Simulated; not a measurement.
# Sc2F6, PBE: a self-consistent calculation at fixed positions

Program: an electronic-structure code (development build), plane waves with its own PAW datasets. The cell is strained, with displaced atoms. It was generated, and needn't be a real material.

## Input

Lengths are in Å, energies in eV and positions fractional. Keys for the starting density, mixing and convergence are left out.

```yaml
crystal:
  lattice:
    - [2.78445, 4.640888, 0.026287]
    - [-2.374797, 4.404374, 0.077258]
    - [-0.184578, -2.958758, 4.813121]
  atoms:
    - { symbol: Sc, position: [0.993671, 0.015048, 0.973923] }
    - { symbol: Sc, position: [0.465177, 0.542934, 0.504475] }
    - { symbol: F, position: [0.949027, 0.230479, 0.781463] }
    - { symbol: F, position: [0.575402, 0.986216, 0.763499] }
    - { symbol: F, position: [0.258152, 0.623171, 0.751785] }
    - { symbol: F, position: [0.119762, 0.7792, 0.257859] }
    - { symbol: F, position: [0.382557, 0.124413, 0.218747] }
    - { symbol: F, position: [0.774945, 0.336283, 0.252011] }
kpoints:
  mp_grid: { grid: [4, 4, 4], shift: [0.0, 0.5, 0.5] }
magnetization:
  spin_polarized: false
scf:
  occupations: { method: fermi_dirac }
  lower_state_search: "off"
hamiltonian:
  pseudopotentials: { kind: paw }
  xc: pbe
basis:
  ecutwfc: 420
```

## Result

- Free energy: -9134.7654 eV per cell, -1141.8457 eV per atom (its zero depends on the PAW datasets)
- Energy extrapolated to zero smearing: -9134.7654 eV per cell
- Valence electrons: 64
- k-points at the start of the run: 32
- Spin: not polarised

Electrons near each atom are the smooth valence density's integral over a sphere (radii in Å: Sc 1.40, F 0.96). The spheres may overlap, only waves up to 11 Å⁻¹ are summed, and the values aren't ionic charges.

| Atom | Electrons |
|---|---|
| Sc 1 | 10.74 |
| Sc 2 | 9.76 |
| F 3 | 6.82 |
| F 4 | 6.70 |
| F 5 | 6.75 |
| F 6 | 6.76 |
| F 7 | 6.71 |
| F 8 | 6.72 |

Long-wave Fourier components of the smooth valence density, as its integral over the cell times exp(-iG·r), in electrons:

| h k l | d, Å | Re | Im |
|---|---|---|---|
| 0 0 1 | 4.846 | 2.73 | 1.45 |
| 1 0 0 | 4.423 | 1.17 | -5.18 |
| 1 1 -1 | 4.276 | -0.41 | -0.19 |
| 0 1 0 | 4.158 | 5.26 | -3.68 |
| 1 0 -1 | 3.931 | 14.8 | 1.81 |
| 1 1 0 | 3.873 | 19.6 | 0.12 |
| 0 1 -1 | 3.655 | 17.6 | -5.96 |
| 1 0 1 | 2.855 | 10.7 | 1.39 |
| 0 1 1 | 2.817 | 10.8 | -2.99 |
| 1 1 -2 | 2.796 | 5.45 | -5.96 |
| 2 1 -1 | 2.704 | -4.84 | 2.40 |
| 1 -1 0 | 2.571 | -5.84 | 3.62 |
| 1 2 -1 | 2.497 | 1.13 | 0.51 |
| 1 0 -2 | 2.473 | 1.23 | -2.97 |

This state isn't known to be the ground state.
